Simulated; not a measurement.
# Pt4Se8, PBE: a self-consistent calculation at fixed positions

Program: an electronic-structure code (development build), plane waves with its own PAW datasets. The cell is strained, with displaced atoms. It was generated, and needn't be a real material.

## Input

Lengths are in Å, energies in eV and positions fractional. Keys for the starting density, mixing and convergence are left out.

```yaml
crystal:
  lattice:
    - [5.353217, 3.099209, -0.078329]
    - [-3.796416, 6.592642, -0.152197]
    - [-0.001516, -0.120329, 5.185243]
  atoms:
    - { symbol: Pt, position: [0.984049, 0.017478, 0.987319] }
    - { symbol: Pt, position: [0.997201, 0.481613, 0.967906] }
    - { symbol: Pt, position: [0.500002, 0.793789, 0.973093] }
    - { symbol: Pt, position: [0.497617, 0.249765, 0.959655] }
    - { symbol: Se, position: [0.174227, 0.281049, 0.238714] }
    - { symbol: Se, position: [0.178936, 0.757268, 0.204646] }
    - { symbol: Se, position: [0.664293, 0.004764, 0.271347] }
    - { symbol: Se, position: [0.63972, 0.492337, 0.273165] }
    - { symbol: Se, position: [0.355443, 0.509863, 0.763796] }
    - { symbol: Se, position: [0.297835, 0.979864, 0.706298] }
    - { symbol: Se, position: [0.797032, 0.221918, 0.759531] }
    - { symbol: Se, position: [0.825194, 0.743809, 0.750257] }
kpoints:
  mp_grid: { grid: [3, 3, 4], shift: [0.5, 0.5, 0.0] }
magnetization:
  spin_polarized: false
scf:
  occupations: { method: gaussian, width: 0.1256 }
  lower_state_search: "off"
hamiltonian:
  pseudopotentials: { kind: paw }
  xc: pbe
basis:
  ecutwfc: 420
```

## Result

- Free energy: -93845.5399 eV per cell, -7820.4617 eV per atom (its zero depends on the PAW datasets)
- Energy extrapolated to zero smearing: -93845.5215 eV per cell
- Valence electrons: 200
- k-points at the start of the run: 19
- Spin: not polarised

Electrons near each atom are the smooth valence density's integral over a sphere (radii in Å: Pt 1.40, Se 1.40). The spheres may overlap, only waves up to 11 Å⁻¹ are summed, and the values aren't ionic charges.

| Atom | Electrons |
|---|---|
| Pt 1 | 17.27 |
| Pt 2 | 17.13 |
| Pt 3 | 17.36 |
| Pt 4 | 17.38 |
| Se 5 | 15.15 |
| Se 6 | 15.12 |
| Se 7 | 15.11 |
| Se 8 | 14.85 |
| Se 9 | 15.11 |
| Se 10 | 15.13 |
| Se 11 | 15.65 |
| Se 12 | 15.16 |

Long-wave Fourier components of the smooth valence density, as its integral over the cell times exp(-iG·r), in electrons:

| h k l | d, Å | Re | Im |
|---|---|---|---|
| 0 1 0 | 7.603 | 4.24 | -2.21 |
| 1 0 0 | 6.184 | -6.14 | 0.81 |
| 0 0 1 | 5.181 | 58.0 | 10.6 |
| 1 1 0 | 4.801 | 5.62 | 2.69 |
| 1 -1 0 | 4.794 | -2.71 | 4.88 |
| 0 1 -1 | 4.363 | 1.85 | -3.78 |
| 0 1 1 | 4.204 | -2.49 | 0.58 |
| 1 0 -1 | 4.020 | 8.46 | -1.96 |
| 1 0 1 | 3.925 | 1.11 | -2.67 |
| 0 2 0 | 3.801 | 2.41 | 9.49 |
| 1 1 -1 | 3.602 | -0.21 | -0.13 |
| 1 -1 1 | 3.530 | -0.06 | 6.35 |
| 1 -1 -1 | 3.508 | -8.49 | 6.77 |
| 1 1 1 | 3.446 | 1.43 | 6.64 |

This state isn't known to be the ground state.
